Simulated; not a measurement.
# Li2Be2B2O6, r2SCAN: a self-consistent calculation at fixed positions

Program: an electronic-structure code (development build), plane waves with its own PAW datasets. The cell is strained, with displaced atoms. It was generated, and needn't be a real material.

## Input

Lengths are in Å, energies in eV and positions fractional. Keys for the starting density, mixing and convergence are left out.

```yaml
crystal:
  lattice:
    - [4.723395, 0.052974, -0.004944]
    - [2.365132, 4.167786, 0.019592]
    - [1.870003, 1.557087, 5.519906]
  atoms:
    - { symbol: Li, position: [0.752176, 0.11774, 0.158031] }
    - { symbol: Li, position: [0.259484, 0.873775, 0.836531] }
    - { symbol: Be, position: [0.351472, 0.740682, 0.339822] }
    - { symbol: Be, position: [0.627363, 0.299753, 0.656593] }
    - { symbol: B, position: [0.077445, 0.405223, 0.272276] }
    - { symbol: B, position: [0.93707, 0.594876, 0.734115] }
    - { symbol: O, position: [0.124164, 0.703128, 0.205043] }
    - { symbol: O, position: [0.866001, 0.306562, 0.804822] }
    - { symbol: O, position: [0.325547, 0.095232, 0.26298] }
    - { symbol: O, position: [0.659635, 0.890181, 0.739854] }
    - { symbol: O, position: [0.247866, 0.588858, 0.656044] }
    - { symbol: O, position: [0.74807, 0.427802, 0.327514] }
kpoints:
  mp_grid: { grid: [5, 5, 3], shift: [0.0, 0.5, 0.5] }
magnetization:
  spin_polarized: false
scf:
  occupations: { method: fermi_dirac }
  lower_state_search: "off"
hamiltonian:
  pseudopotentials: { kind: paw }
  xc: r2scan
basis:
  ecutwfc: 500
```

## Result

- Free energy: -4337.5032 eV per cell, -361.4586 eV per atom (its zero depends on the PAW datasets)
- Energy extrapolated to zero smearing: -4337.5032 eV per cell
- Valence electrons: 52
- k-points at the start of the run: 38
- Spin: not polarised

Electrons near each atom are the smooth valence density's integral over a sphere (radii in Å: Li 1.40, Be 1.31, B 1.15, O 0.95). The spheres may overlap, only waves up to 11 Å⁻¹ are summed, and the values aren't ionic charges.

| Atom | Electrons |
|---|---|
| Li 1 | 3.63 |
| Li 2 | 3.66 |
| Be 3 | 4.25 |
| Be 4 | 3.57 |
| B 5 | 4.87 |
| B 6 | 5.00 |
| O 7 | 5.93 |
| O 8 | 5.90 |
| O 9 | 6.00 |
| O 10 | 5.94 |
| O 11 | 6.00 |
| O 12 | 5.92 |

Long-wave Fourier components of the smooth valence density, as its integral over the cell times exp(-iG·r), in electrons:

| h k l | d, Å | Re | Im |
|---|---|---|---|
| 0 0 1 | 5.514 | -2.36 | -0.38 |
| 1 0 0 | 4.036 | 3.70 | -0.17 |
| 0 1 0 | 3.984 | -3.83 | 1.11 |
| 1 1 1 | 3.938 | -0.80 | -0.64 |
| 1 1 0 | 3.780 | 1.52 | -1.08 |
| 0 1 1 | 3.752 | 0.94 | -0.91 |
| 1 0 1 | 3.518 | -3.02 | 0.25 |
| 1 0 -1 | 3.046 | 7.14 | 1.49 |
| 0 1 -1 | 2.877 | 7.89 | -0.39 |
| 1 1 2 | 2.831 | 18.0 | 0.74 |
| 0 0 2 | 2.757 | -23.4 | 0.18 |
| 1 1 -1 | 2.661 | 1.71 | -0.18 |
| 0 1 2 | 2.627 | 5.73 | -0.63 |
| 1 0 2 | 2.455 | -7.41 | -0.26 |

This state isn't known to be the ground state.
